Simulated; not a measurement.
# O2Sr2, r2SCAN: a self-consistent calculation at fixed positions

Program: an electronic-structure code (development build), plane waves with its own PAW datasets. The cell is a known structure type with other elements put in, at an estimated volume. It was generated, and needn't be a real material.

## Input

Lengths are in Å, energies in eV and positions fractional. Keys for the starting density, mixing and convergence are left out.

```yaml
crystal:
  lattice:
    - [3.71474, 0.0, 0.0]
    - [0.0, 3.71474, 0.0]
    - [0.0, 0.0, 6.531546]
  atoms:
    - { symbol: O, position: [0.0, 0.0, 0.25] }
    - { symbol: O, position: [0.0, 0.0, 0.75] }
    - { symbol: Sr, position: [0.5, 0.0, 0.0] }
    - { symbol: Sr, position: [0.0, 0.5, 0.5] }
kpoints:
  mp_grid: { grid: [5, 5, 3], shift: [0.0, 0.0, 0.0] }
magnetization:
  spin_polarized: false
scf:
  occupations: { method: fermi_dirac }
  lower_state_search: "off"
hamiltonian:
  pseudopotentials: { kind: paw }
  xc: r2scan
basis:
  ecutwfc: 500
```

## Result

- Free energy: -8252.0193 eV per cell, -2063.0048 eV per atom (its zero depends on the PAW datasets)
- Energy extrapolated to zero smearing: -8252.0187 eV per cell
- Valence electrons: 32
- k-points at the start of the run: 12
- Spin: not polarised

Electrons near each atom are the smooth valence density's integral over a sphere (radii in Å: O 0.95, Sr 1.40). The spheres may overlap, only waves up to 11 Å⁻¹ are summed, and the values aren't ionic charges.

| Atom | Electrons |
|---|---|
| O 1 | 5.63 |
| O 2 | 5.63 |
| Sr 3 | 8.10 |
| Sr 4 | 8.10 |

Long-wave Fourier components of the smooth valence density, as its integral over the cell times exp(-iG·r), in electrons:

| h k l | d, Å | Re | Im |
|---|---|---|---|
| 0 1 0 | 3.715 | 10.8 | 0.00 |
| 1 0 0 | 3.715 | 10.8 | 0.00 |
| 0 0 2 | 3.266 | 0.32 | 0.00 |
| 0 1 1 | 3.229 | 10.2 | 0.00 |
| 0 1 -1 | 3.229 | 10.2 | 0.00 |
| 1 0 1 | 3.229 | -10.2 | 0.00 |
| 1 0 -1 | 3.229 | -10.2 | 0.00 |
| 1 1 0 | 2.627 | 0.24 | 0.00 |
| 1 -1 0 | 2.627 | 0.24 | 0.00 |
| 0 1 2 | 2.453 | -7.67 | 0.00 |
| 0 1 -2 | 2.453 | -7.67 | 0.00 |
| 1 0 2 | 2.453 | -7.67 | 0.00 |
| 1 0 -2 | 2.453 | -7.67 | 0.00 |
| 1 1 2 | 2.047 | -11.1 | 0.00 |

This state isn't known to be the ground state.
